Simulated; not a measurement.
# CaSb2O6, PBE: a self-consistent calculation at fixed positions

Program: an electronic-structure code (development build), plane waves with its own PAW datasets. The cell is strained, with displaced atoms. It was generated, and needn't be a real material.

## Input

Lengths are in Å, energies in eV and positions fractional. Keys for the starting density, mixing and convergence are left out.

```yaml
crystal:
  lattice:
    - [5.105478, -0.062838, -0.035202]
    - [-2.607158, 4.46928, 0.060445]
    - [-0.033735, 0.047411, 4.938865]
  atoms:
    - { symbol: Ca, position: [0.001828, 0.995822, 0.002774] }
    - { symbol: Sb, position: [0.333678, 0.668269, 0.497504] }
    - { symbol: Sb, position: [0.662546, 0.323571, 0.50283] }
    - { symbol: O, position: [0.364263, 0.997713, 0.285978] }
    - { symbol: O, position: [0.007941, 0.38176, 0.289972] }
    - { symbol: O, position: [0.622468, 0.621069, 0.286299] }
    - { symbol: O, position: [0.998856, 0.619137, 0.710858] }
    - { symbol: O, position: [0.618746, 0.997596, 0.704274] }
    - { symbol: O, position: [0.377202, 0.374221, 0.714042] }
kpoints:
  mp_grid: { grid: [4, 4, 4], shift: [0.5, 0.0, 0.5] }
magnetization:
  spin_polarized: false
scf:
  occupations: { method: fermi_dirac, width: 0.011 }
  lower_state_search: "off"
hamiltonian:
  pseudopotentials: { kind: paw }
  xc: pbe
basis:
  ecutwfc: 420
```

## Result

- Free energy: -18190.6368 eV per cell, -2021.1819 eV per atom (its zero depends on the PAW datasets)
- Energy extrapolated to zero smearing: -18190.6368 eV per cell
- Valence electrons: 76
- k-points at the start of the run: 32
- Spin: not polarised

Electrons near each atom are the smooth valence density's integral over a sphere (radii in Å: Ca 1.40, Sb 1.40, O 0.95). The spheres may overlap, only waves up to 11 Å⁻¹ are summed, and the values aren't ionic charges.

| Atom | Electrons |
|---|---|
| Ca 1 | 8.49 |
| Sb 2 | 14.71 |
| Sb 3 | 14.64 |
| O 4 | 5.88 |
| O 5 | 5.88 |
| O 6 | 5.85 |
| O 7 | 5.87 |
| O 8 | 5.93 |
| O 9 | 5.86 |

Long-wave Fourier components of the smooth valence density, as its integral over the cell times exp(-iG·r), in electrons:

| h k l | d, Å | Re | Im |
|---|---|---|---|
| 0 0 1 | 4.938 | -23.6 | -0.20 |
| 1 -1 0 | 4.471 | -8.66 | -0.43 |
| 0 1 0 | 4.436 | -7.99 | -0.01 |
| 1 0 0 | 4.378 | -8.48 | -0.87 |
| 1 -1 -1 | 3.350 | 17.0 | -0.07 |
| 0 1 1 | 3.332 | 16.2 | 0.29 |
| 1 -1 1 | 3.280 | 17.0 | -0.96 |
| 1 0 -1 | 3.279 | 17.1 | 0.38 |
| 1 0 1 | 3.273 | 15.7 | -0.42 |
| 0 1 -1 | 3.269 | 15.0 | 0.45 |
| 1 -2 0 | 2.586 | 9.23 | -0.90 |
| 2 -1 0 | 2.552 | 8.47 | 0.01 |
| 1 1 0 | 2.532 | 8.50 | 0.41 |
| 0 0 2 | 2.469 | -0.92 | -0.56 |

This state isn't known to be the ground state.
